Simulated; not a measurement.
# Sn2Br6Cl, LDA: a self-consistent calculation at fixed positions

Program: an electronic-structure code (development build), plane waves with its own PAW datasets. The cell is a crystal's, with a point defect. It was generated, and needn't be a real material.

## Input

Lengths are in Å, energies in eV and positions fractional. Keys for the starting density, mixing and convergence are left out.

```yaml
crystal:
  lattice:
    - [7.175524, 0.174025, 0.085735]
    - [3.435353, -6.232954, -0.066697]
    - [2.249462, -0.061546, -6.53092]
  atoms:
    - { symbol: Sn, position: [0.169958, 0.663497, 0.006172] }
    - { symbol: Sn, position: [0.835849, 0.339693, 0.990616] }
    - { symbol: Br, position: [0.237876, 0.972155, 0.73761] }
    - { symbol: Br, position: [0.777348, 0.99827, 0.240261] }
    - { symbol: Br, position: [0.95036, 0.644187, 0.754153] }
    - { symbol: Br, position: [0.446992, 0.630228, 0.226356] }
    - { symbol: Br, position: [0.07934, 0.330066, 0.247451] }
    - { symbol: Br, position: [0.568724, 0.346981, 0.767703] }
    - { symbol: Cl, position: [0.979628, 0.020037, 0.496068] }
kpoints:
  mp_grid: { grid: [3, 3, 3], shift: [0.5, 0.5, 0.5] }
magnetization:
  spin_polarized: false
scf:
  occupations: { method: fermi_dirac }
  lower_state_search: "off"
hamiltonian:
  pseudopotentials: { kind: paw }
  xc: lda
total_charge: 2
basis:
  ecutwfc: 420
```

## Result

- Free energy: -28975.2837 eV per cell, -3219.4760 eV per atom (its zero depends on the PAW datasets)
- Energy extrapolated to zero smearing: -28975.1816 eV per cell
- Valence electrons: 75
- k-points at the start of the run: 14
- Spin: not polarised

Electrons near each atom are the smooth valence density's integral over a sphere (radii in Å: Sn 1.40, Br 1.40, Cl 1.28). The spheres may overlap, only waves up to 11 Å⁻¹ are summed, and the values aren't ionic charges.

| Atom | Electrons |
|---|---|
| Sn 1 | 11.90 |
| Sn 2 | 11.89 |
| Br 3 | 5.79 |
| Br 4 | 5.79 |
| Br 5 | 5.87 |
| Br 6 | 5.87 |
| Br 7 | 5.83 |
| Br 8 | 5.85 |
| Cl 9 | 5.90 |

Long-wave Fourier components of the smooth valence density, as its integral over the cell times exp(-iG·r), in electrons:

| h k l | d, Å | Re | Im |
|---|---|---|---|
| 0 0 1 | 6.554 | 19.6 | 0.14 |
| 0 1 0 | 6.312 | -8.83 | -0.59 |
| 1 0 0 | 6.137 | 18.6 | 0.01 |
| 1 1 0 | 5.852 | 19.3 | 0.12 |
| 1 0 1 | 5.233 | 5.83 | -0.18 |
| 1 1 1 | 5.163 | 6.20 | 0.74 |
| 0 1 1 | 4.627 | -17.5 | 0.34 |
| 0 1 -1 | 4.470 | -16.2 | 1.19 |
| 1 0 -1 | 3.980 | 3.40 | -0.27 |
| 1 1 -1 | 3.850 | 5.05 | -0.04 |
| 1 -1 0 | 3.673 | -13.2 | 1.12 |
| 2 1 1 | 3.505 | 14.8 | -0.98 |
| 1 2 0 | 3.491 | -13.1 | 0.34 |
| 1 -1 1 | 3.415 | -1.36 | -3.50 |

This state isn't known to be the ground state.
